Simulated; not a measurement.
# I2Na2O4H8, a composed functional: a self-consistent calculation at fixed positions

Program: an electronic-structure code (development build), plane waves with its own PAW datasets. The cell is strained, with displaced atoms. It was generated, and needn't be a real material.

## Input

Lengths are in Å, energies in eV and positions fractional. Keys for the starting density, mixing and convergence are left out.

```yaml
crystal:
  lattice:
    - [5.877533, 0.003684, -0.009308]
    - [-2.92192, 6.330475, 0.004461]
    - [-1.036373, -3.036318, 6.220189]
  atoms:
    - { symbol: I, position: [0.137772, 0.877636, 0.22266] }
    - { symbol: I, position: [0.859879, 0.121059, 0.774036] }
    - { symbol: Na, position: [0.823328, 0.635465, 0.478785] }
    - { symbol: Na, position: [0.17485, 0.356068, 0.516426] }
    - { symbol: O, position: [0.380281, 0.514141, 0.281401] }
    - { symbol: O, position: [0.616888, 0.484596, 0.71021] }
    - { symbol: O, position: [0.225049, 0.721636, 0.715042] }
    - { symbol: O, position: [0.791026, 0.285573, 0.296912] }
    - { symbol: H, position: [0.38748, 0.843509, 0.735466] }
    - { symbol: H, position: [0.618199, 0.15735, 0.272045] }
    - { symbol: H, position: [0.226108, 0.753964, 0.857975] }
    - { symbol: H, position: [0.791509, 0.259322, 0.146378] }
    - { symbol: H, position: [0.27093, 0.376095, 0.150082] }
    - { symbol: H, position: [0.721274, 0.619355, 0.84971] }
    - { symbol: H, position: [0.346379, 0.628092, 0.275962] }
    - { symbol: H, position: [0.65968, 0.366245, 0.716549] }
kpoints:
  mp_grid: { grid: [4, 3, 3], shift: [0.0, 0.0, 0.0] }
magnetization:
  spin_polarized: false
scf:
  occupations: { method: gaussian, width: 0.1081 }
  lower_state_search: "off"
hamiltonian:
  pseudopotentials: { kind: paw }
  xc: { exchange: rpw86, correlation: lyp }
basis:
  ecutwfc: 420
```

## Result

- Free energy: -20546.5262 eV per cell, -1284.1579 eV per atom (its zero depends on the PAW datasets)
- Energy extrapolated to zero smearing: -20546.5262 eV per cell
- Valence electrons: 84
- k-points at the start of the run: 19
- Spin: not polarised

Electrons near each atom are the smooth valence density's integral over a sphere (radii in Å: I 1.40, Na 1.40, O 0.95, H 0.66). The spheres may overlap, only waves up to 11 Å⁻¹ are summed, and the values aren't ionic charges.

| Atom | Electrons |
|---|---|
| I 1 | 15.14 |
| I 2 | 15.14 |
| Na 3 | 8.39 |
| Na 4 | 8.39 |
| O 5 | 6.07 |
| O 6 | 5.99 |
| O 7 | 6.06 |
| O 8 | 5.97 |
| H 9 | 1.18 |
| H 10 | 1.04 |
| H 11 | 1.11 |
| H 12 | 0.95 |
| H 13 | 1.09 |
| H 14 | 1.04 |
| H 15 | 1.23 |
| H 16 | 1.05 |

Long-wave Fourier components of the smooth valence density, as its integral over the cell times exp(-iG·r), in electrons:

| h k l | d, Å | Re | Im |
|---|---|---|---|
| 0 0 1 | 6.218 | -15.4 | -0.15 |
| 0 1 0 | 5.690 | -4.11 | -0.21 |
| 0 1 -1 | 5.595 | 6.62 | 0.34 |
| 1 -1 0 | 5.317 | -1.26 | 0.27 |
| 1 0 0 | 5.027 | 17.2 | -0.02 |
| 1 0 -1 | 4.772 | 13.5 | 0.00 |
| 1 -1 1 | 4.153 | -22.3 | -0.29 |
| 1 -1 -1 | 3.938 | 11.7 | 0.29 |
| 0 1 1 | 3.502 | 20.8 | 1.42 |
| 0 1 -2 | 3.435 | -18.3 | -0.32 |
| 1 1 -1 | 3.428 | 12.3 | 0.20 |
| 1 0 1 | 3.391 | -15.4 | -1.41 |
| 1 -2 1 | 3.320 | -22.5 | -0.32 |
| 1 -2 0 | 3.280 | -34.0 | 0.59 |

This state isn't known to be the ground state.
